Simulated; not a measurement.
# Rb2CrCl4, r2SCAN: a self-consistent calculation at fixed positions

Program: an electronic-structure code (development build), plane waves with its own PAW datasets. The cell is strained, with displaced atoms. It was generated, and needn't be a real material.

## Input

Lengths are in Å, energies in eV and positions fractional. Keys for the starting density, mixing and convergence are left out.

```yaml
crystal:
  lattice:
    - [-0.066338, 5.246906, -0.031221]
    - [5.248285, -0.066338, 0.01971]
    - [2.560751, 2.638157, -7.997352]
  atoms:
    - { symbol: Rb, position: [0.365934, 0.359594, 0.293817] }
    - { symbol: Rb, position: [0.683997, 0.625765, 0.728312] }
    - { symbol: Cr, position: [0.065253, 0.033727, 0.979319] }
    - { symbol: Cl, position: [0.646228, 0.123693, 0.662977] }
    - { symbol: Cl, position: [0.180857, 0.665286, 0.70173] }
    - { symbol: Cl, position: [0.373256, 0.838868, 0.349263] }
    - { symbol: Cl, position: [0.887921, 0.378544, 0.314164] }
kpoints:
  mp_grid: { grid: [4, 4, 3], shift: [0.5, 0.0, 0.5] }
magnetization:
  spin_polarized: false
scf:
  occupations: { method: fermi_dirac, width: 0.0498 }
  lower_state_search: "off"
hamiltonian:
  pseudopotentials: { kind: paw }
  xc: r2scan
basis:
  ecutwfc: 500
```

## Result

- Free energy: -14270.7869 eV per cell, -2038.6838 eV per atom (its zero depends on the PAW datasets)
- Energy extrapolated to zero smearing: -14270.7724 eV per cell
- Valence electrons: 60
- k-points at the start of the run: 24
- Spin: not polarised

Electrons near each atom are the smooth valence density's integral over a sphere (radii in Å: Rb 1.40, Cr 1.40, Cl 1.28). The spheres may overlap, only waves up to 11 Å⁻¹ are summed, and the values aren't ionic charges.

| Atom | Electrons |
|---|---|
| Rb 1 | 7.71 |
| Rb 2 | 7.70 |
| Cr 3 | 12.33 |
| Cl 4 | 6.22 |
| Cl 5 | 6.23 |
| Cl 6 | 6.23 |
| Cl 7 | 6.24 |

Long-wave Fourier components of the smooth valence density, as its integral over the cell times exp(-iG·r), in electrons:

| h k l | d, Å | Re | Im |
|---|---|---|---|
| 0 0 1 | 7.991 | -2.23 | 2.34 |
| 1 0 1 | 5.001 | 4.83 | -2.42 |
| 0 1 0 | 4.996 | 2.54 | -1.04 |
| 0 1 1 | 4.974 | 1.48 | 0.59 |
| 1 0 0 | 4.966 | 2.88 | -4.49 |
| 0 0 2 | 3.995 | -11.5 | 5.36 |
| 1 0 2 | 3.760 | 19.0 | -2.60 |
| 1 -1 0 | 3.757 | 2.28 | -1.87 |
| 0 1 -1 | 3.752 | 18.5 | -4.59 |
| 0 1 2 | 3.725 | 19.8 | -2.79 |
| 1 0 -1 | 3.716 | 19.2 | -4.99 |
| 1 1 1 | 3.664 | 2.83 | -3.39 |
| 1 -1 1 | 3.418 | 16.9 | -1.94 |
| 1 -1 -1 | 3.382 | 13.0 | -3.43 |

This state isn't known to be the ground state.
